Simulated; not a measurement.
# TaF2, PBE: a self-consistent calculation at fixed positions

Program: an electronic-structure code (development build), plane waves with its own PAW datasets. The system is an isolated atom, molecule or cluster in a periodic box.

## Input

Lengths are in Å, energies in eV and positions fractional. Keys for the starting density, mixing and convergence are left out.

```yaml
crystal:
  lattice:
    - [11.50176, 0.0, 0.0]
    - [0.0, 11.50176, 0.0]
    - [0.0, 0.0, 11.50176]
  atoms:
    - { symbol: Ta, position: [0.5, 0.5, 0.5] }
    - { symbol: F, position: [0.5, 0.5, 0.690678488] }
    - { symbol: F, position: [0.5, 0.5, 0.309321512] }
kpoints:
  mp_grid: { grid: [1, 1, 1], shift: [0.0, 0.0, 0.0] }
magnetization:
  spin_polarized: false
scf:
  occupations: { method: gaussian, width: 0.1836 }
  lower_state_search: "off"
hamiltonian:
  pseudopotentials: { kind: paw }
  xc: pbe
basis:
  ecutwfc: 420
```

## Result

- Free energy: -11544.0678 eV per cell, -3848.0226 eV per atom (its zero depends on the PAW datasets)
- Energy extrapolated to zero smearing: -11543.9853 eV per cell
- Valence electrons: 27
- k-points at the start of the run: 1
- Spin: not polarised

Electrons near each atom are the smooth valence density's integral over a sphere (radii in Å: Ta 1.40, F 0.96). The spheres may overlap, only waves up to 11 Å⁻¹ are summed, and the values aren't ionic charges.

| Atom | Electrons |
|---|---|
| Ta 1 | 10.50 |
| F 2 | 6.57 |
| F 3 | 6.57 |

Long-wave Fourier components of the smooth valence density, as its integral over the cell times exp(-iG·r), in electrons:

| h k l | d, Å | Re | Im |
|---|---|---|---|
| 0 0 1 | 11.502 | -16.9 | 0.00 |
| 0 1 0 | 11.502 | -26.0 | 0.00 |
| 1 0 0 | 11.502 | -26.0 | 0.00 |
| 0 1 1 | 8.133 | 16.2 | 0.00 |
| 0 1 -1 | 8.133 | 16.2 | 0.00 |
| 1 0 1 | 8.133 | 16.2 | 0.00 |
| 1 0 -1 | 8.133 | 16.2 | 0.00 |
| 1 1 0 | 8.133 | 25.1 | 0.00 |
| 1 -1 0 | 8.133 | 25.1 | 0.00 |
| 1 1 1 | 6.641 | -15.5 | 0.00 |
| 1 1 -1 | 6.641 | -15.5 | 0.00 |
| 1 -1 1 | 6.641 | -15.5 | 0.00 |
| 1 -1 -1 | 6.641 | -15.5 | 0.00 |
| 0 0 2 | 5.751 | 0.23 | 0.00 |

This state isn't known to be the ground state.
